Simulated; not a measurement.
# SrSiSb3, PBE: a self-consistent calculation at fixed positions

Program: an electronic-structure code (development build), plane waves with its own PAW datasets. The cell is a known structure type with other elements put in, then strained and with its atoms displaced. It was generated, and needn't be a real material.

## Input

Lengths are in Å, energies in eV and positions fractional. Keys for the starting density, mixing and convergence are left out.

```yaml
crystal:
  lattice:
    - [4.655258, 0.016066, -0.038731]
    - [0.016066, 4.70501, 0.110888]
    - [-0.038731, 0.110888, 4.553338]
  atoms:
    - { symbol: Sr, position: [0.014034, 0.001265, 0.00251] }
    - { symbol: Si, position: [0.514578, 0.507187, 0.501932] }
    - { symbol: Sb, position: [0.008131, 0.514033, 0.499988] }
    - { symbol: Sb, position: [0.516828, 0.004531, 0.489534] }
    - { symbol: Sb, position: [0.507963, 0.51267, 0.011715] }
kpoints:
  mp_grid: { grid: [4, 4, 4], shift: [0.5, 0.0, 0.5] }
magnetization:
  spin_polarized: false
scf:
  occupations: { method: fermi_dirac }
  lower_state_search: "off"
hamiltonian:
  pseudopotentials: { kind: paw }
  xc: pbe
basis:
  ecutwfc: 420
```

## Result

- Free energy: -23627.6736 eV per cell, -4725.5347 eV per atom (its zero depends on the PAW datasets)
- Energy extrapolated to zero smearing: -23627.6160 eV per cell
- Valence electrons: 59
- k-points at the start of the run: 32
- Spin: not polarised

Electrons near each atom are the smooth valence density's integral over a sphere (radii in Å: Sr 1.40, Si 1.40, Sb 1.40). The spheres may overlap, only waves up to 11 Å⁻¹ are summed, and the values aren't ionic charges.

| Atom | Electrons |
|---|---|
| Sr 1 | 8.23 |
| Si 2 | 4.81 |
| Sb 3 | 13.59 |
| Sb 4 | 13.55 |
| Sb 5 | 13.64 |

Long-wave Fourier components of the smooth valence density, as its integral over the cell times exp(-iG·r), in electrons:

| h k l | d, Å | Re | Im |
|---|---|---|---|
| 0 1 0 | 4.701 | -7.18 | 1.70 |
| 1 0 0 | 4.655 | -7.17 | 0.84 |
| 0 0 1 | 4.549 | -7.20 | -1.71 |
| 0 1 1 | 3.350 | -2.91 | 0.06 |
| 1 1 0 | 3.320 | -2.95 | 0.69 |
| 1 -1 0 | 3.295 | -3.02 | 0.18 |
| 1 0 -1 | 3.281 | -3.19 | -1.85 |
| 1 0 1 | 3.226 | -3.05 | 0.60 |
| 0 1 -1 | 3.193 | -3.10 | 0.11 |
| 1 -1 -1 | 2.729 | 27.6 | -0.24 |
| 1 1 1 | 2.710 | 27.3 | -3.65 |
| 1 1 -1 | 2.654 | 26.8 | -3.33 |
| 1 -1 1 | 2.612 | 26.6 | -0.47 |
| 0 2 0 | 2.350 | 24.6 | -2.86 |

This state isn't known to be the ground state.
